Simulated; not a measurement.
# Fe2Al4O8, PBE: a self-consistent calculation at fixed positions

Program: an electronic-structure code (development build), plane waves with its own PAW datasets. The cell matches entry 9000939 of the Crystallography Open Database, at 1.019 times its volume per atom.

## Input

Lengths are in Å, energies in eV and positions fractional. Keys for the starting density, mixing and convergence are left out.

```yaml
crystal:
  lattice:
    - [0.0, 4.102965, 4.102965]
    - [4.102965, 0.0, 4.102965]
    - [4.102965, 4.102965, 0.0]
  atoms:
    - { symbol: Fe, position: [0.125, 0.125, 0.125] }
    - { symbol: Fe, position: [0.875, 0.875, 0.875] }
    - { symbol: Al, position: [0.5, 0.5, 0.5] }
    - { symbol: Al, position: [0.0, 0.5, 0.5] }
    - { symbol: Al, position: [0.5, 0.5, 0.0] }
    - { symbol: Al, position: [0.5, 0.0, 0.5] }
    - { symbol: O, position: [0.2633, 0.2633, 0.2633] }
    - { symbol: O, position: [0.2899, 0.7367, 0.7367] }
    - { symbol: O, position: [0.2633, 0.2633, 0.7101] }
    - { symbol: O, position: [0.7367, 0.2899, 0.7367] }
    - { symbol: O, position: [0.7101, 0.2633, 0.2633] }
    - { symbol: O, position: [0.7367, 0.7367, 0.7367] }
    - { symbol: O, position: [0.2633, 0.7101, 0.2633] }
    - { symbol: O, position: [0.7367, 0.7367, 0.2899] }
kpoints:
  mp_grid: { grid: [4, 4, 4], shift: [0.0, 0.0, 0.0] }
magnetization:
  spin_polarized: false
scf:
  occupations: { method: fermi_dirac }
  lower_state_search: "off"
hamiltonian:
  pseudopotentials: { kind: paw }
  xc: pbe
basis:
  ecutwfc: 420
```

## Result

- Free energy: -15660.0455 eV per cell, -1118.5747 eV per atom (its zero depends on the PAW datasets)
- Energy extrapolated to zero smearing: -15659.7985 eV per cell
- Valence electrons: 92
- k-points at the start of the run: 8
- Spin: not polarised

Electrons near each atom are the smooth valence density's integral over a sphere (radii in Å: Fe 1.40, Al 1.40, O 0.95). The spheres may overlap, only waves up to 11 Å⁻¹ are summed, and the values aren't ionic charges.

| Atom | Electrons |
|---|---|
| Fe 1 | 15.93 |
| Fe 2 | 15.93 |
| Al 3 | 3.50 |
| Al 4 | 3.50 |
| Al 5 | 3.50 |
| Al 6 | 3.50 |
| O 7 | 5.82 |
| O 8 | 5.82 |
| O 9 | 5.82 |
| O 10 | 5.82 |
| O 11 | 5.82 |
| O 12 | 5.82 |
| O 13 | 5.82 |
| O 14 | 5.82 |

Long-wave Fourier components of the smooth valence density, as its integral over the cell times exp(-iG·r), in electrons:

| h k l | d, Å | Re | Im |
|---|---|---|---|
| 0 0 1 | 4.738 | 11.0 | 0.00 |
| 0 1 0 | 4.738 | 11.0 | 0.00 |
| 1 0 0 | 4.738 | 11.0 | 0.00 |
| 1 1 1 | 4.738 | -11.0 | 0.00 |
| 0 1 -1 | 2.901 | 23.4 | 0.00 |
| 1 0 -1 | 2.901 | 23.4 | 0.00 |
| 1 1 2 | 2.901 | -23.4 | 0.00 |
| 1 2 1 | 2.901 | -23.4 | 0.00 |
| 1 -1 0 | 2.901 | 23.4 | 0.00 |
| 2 1 1 | 2.901 | -23.4 | 0.00 |
| 0 1 2 | 2.474 | -13.2 | 0.00 |
| 0 2 1 | 2.474 | -13.2 | 0.00 |
| 1 0 2 | 2.474 | -13.2 | 0.00 |
| 1 1 -1 | 2.474 | 13.2 | 0.00 |

This state isn't known to be the ground state.
